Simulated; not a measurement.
# Zr7O16, PBE +U: a self-consistent calculation at fixed positions

Program: an electronic-structure code (development build), plane waves with its own PAW datasets. The cell is a crystal's, with a point defect. It was generated, and needn't be a real material.

## Input

Lengths are in Å, energies in eV and positions fractional. Keys for the starting density, mixing and convergence are left out.

```yaml
crystal:
  lattice:
    - [0.0, 5.06926728, 5.06926728]
    - [5.06926728, 0.0, 5.06926728]
    - [5.06926728, 5.06926728, 0.0]
  atoms:
    - { symbol: Zr, position: [0.996733207, 0.996733207, 0.496733207] }
    - { symbol: Zr, position: [0.003266793, 0.503266793, 0.003266793] }
    - { symbol: Zr, position: [0.000113791, 0.51306425, 0.486708167] }
    - { symbol: Zr, position: [0.5, 0.0, 0.0] }
    - { symbol: Zr, position: [0.50980038, 0.996733207, 0.496733207] }
    - { symbol: Zr, position: [0.49019962, 0.503266793, 0.003266793] }
    - { symbol: Zr, position: [0.5, 0.5, 0.5] }
    - { symbol: O, position: [0.125, 0.125, 0.125] }
    - { symbol: O, position: [0.125, 0.125, 0.625], spin: -2.0 }
    - { symbol: O, position: [0.125, 0.625, 0.125] }
    - { symbol: O, position: [0.125, 0.625, 0.625] }
    - { symbol: O, position: [0.625, 0.125, 0.125] }
    - { symbol: O, position: [0.625, 0.125, 0.625] }
    - { symbol: O, position: [0.625, 0.625, 0.125] }
    - { symbol: O, position: [0.625, 0.625, 0.625] }
    - { symbol: O, position: [0.375, 0.375, 0.375] }
    - { symbol: O, position: [0.375, 0.375, 0.875] }
    - { symbol: O, position: [0.375, 0.875, 0.375] }
    - { symbol: O, position: [0.375, 0.875, 0.875] }
    - { symbol: O, position: [0.875, 0.375, 0.375] }
    - { symbol: O, position: [0.875, 0.375, 0.875], spin: 2.0 }
    - { symbol: O, position: [0.875, 0.875, 0.375] }
    - { symbol: O, position: [0.875, 0.875, 0.875] }
kpoints:
  mp_grid: { grid: [3, 3, 3], shift: [0.0, 0.0, 0.0] }
magnetization:
  spin_polarized: true
scf:
  occupations: { method: fermi_dirac, width: 0.0244 }
  lower_state_search: "off"
hamiltonian:
  pseudopotentials: { kind: paw }
  xc: pbe
  hubbard:
    projectors: all-electron-ortho-atomic
    sites: [{ species: O, l: p, u_eff: 8.5 }]
basis:
  ecutwfc: 420
total_charge: -2
```

## Result

- Free energy: -38316.8684 eV per cell, -1665.9508 eV per atom (its zero depends on the PAW datasets)
- Valence electrons: 182
- Spin: collinear
- Total spin moment of the cell: about 0.0 μB

Electrons near each atom are the smooth valence density's integral over a sphere (radii in Å: Zr 1.40, O 0.95). The spheres may overlap, only waves up to 11 Å⁻¹ are summed, and the values aren't ionic charges. The spin moments are the program's own, from other spheres that don't overlap.

| Atom | Electrons | Spin moment, μB |
|---|---|---|
| Zr 1 | 10.10 | 0.01 |
| Zr 2 | 10.10 | -0.01 |
| Zr 3 | 10.12 | 0.00 |
| Zr 4 | 10.07 | 0.00 |
| Zr 5 | 10.10 | 0.01 |
| Zr 6 | 10.10 | -0.01 |
| Zr 7 | 10.08 | 0.00 |
| O 8 | 5.85 | 0.02 |
| O 9 | 5.58 | -0.84 |
| O 10 | 5.88 | 0.01 |
| O 11 | 5.95 | 0.01 |
| O 12 | 5.85 | 0.02 |
| O 13 | 5.96 | 0.00 |
| O 14 | 5.94 | 0.01 |
| O 15 | 5.95 | 0.01 |
| O 16 | 5.95 | -0.01 |
| O 17 | 5.96 | 0.00 |
| O 18 | 5.94 | -0.01 |
| O 19 | 5.85 | -0.02 |
| O 20 | 5.95 | -0.01 |
| O 21 | 5.58 | 0.84 |
| O 22 | 5.88 | -0.01 |
| O 23 | 5.85 | -0.02 |

Long-wave Fourier components of the smooth valence density, as its integral over the cell times exp(-iG·r), in electrons:

| h k l | d, Å | Re | Im |
|---|---|---|---|
| 0 0 1 | 5.854 | -8.93 | -1.82 |
| 0 1 0 | 5.854 | -8.93 | 1.81 |
| 1 0 0 | 5.854 | -9.37 | -0.01 |
| 1 1 1 | 5.854 | -9.37 | 0.01 |
| 0 1 1 | 5.069 | -8.57 | 0.01 |
| 1 0 1 | 5.069 | -8.56 | -2.63 |
| 1 1 0 | 5.069 | -8.56 | 2.63 |
| 0 1 -1 | 3.584 | -6.32 | -1.14 |
| 1 0 -1 | 3.584 | -6.79 | -0.55 |
| 1 1 2 | 3.584 | -6.79 | 0.55 |
| 1 2 1 | 3.584 | -6.79 | -0.56 |
| 1 -1 0 | 3.584 | -6.79 | 0.56 |
| 2 1 1 | 3.584 | -7.36 | 0.00 |
| 0 1 2 | 3.057 | -6.00 | 1.26 |

This state isn't known to be the ground state.
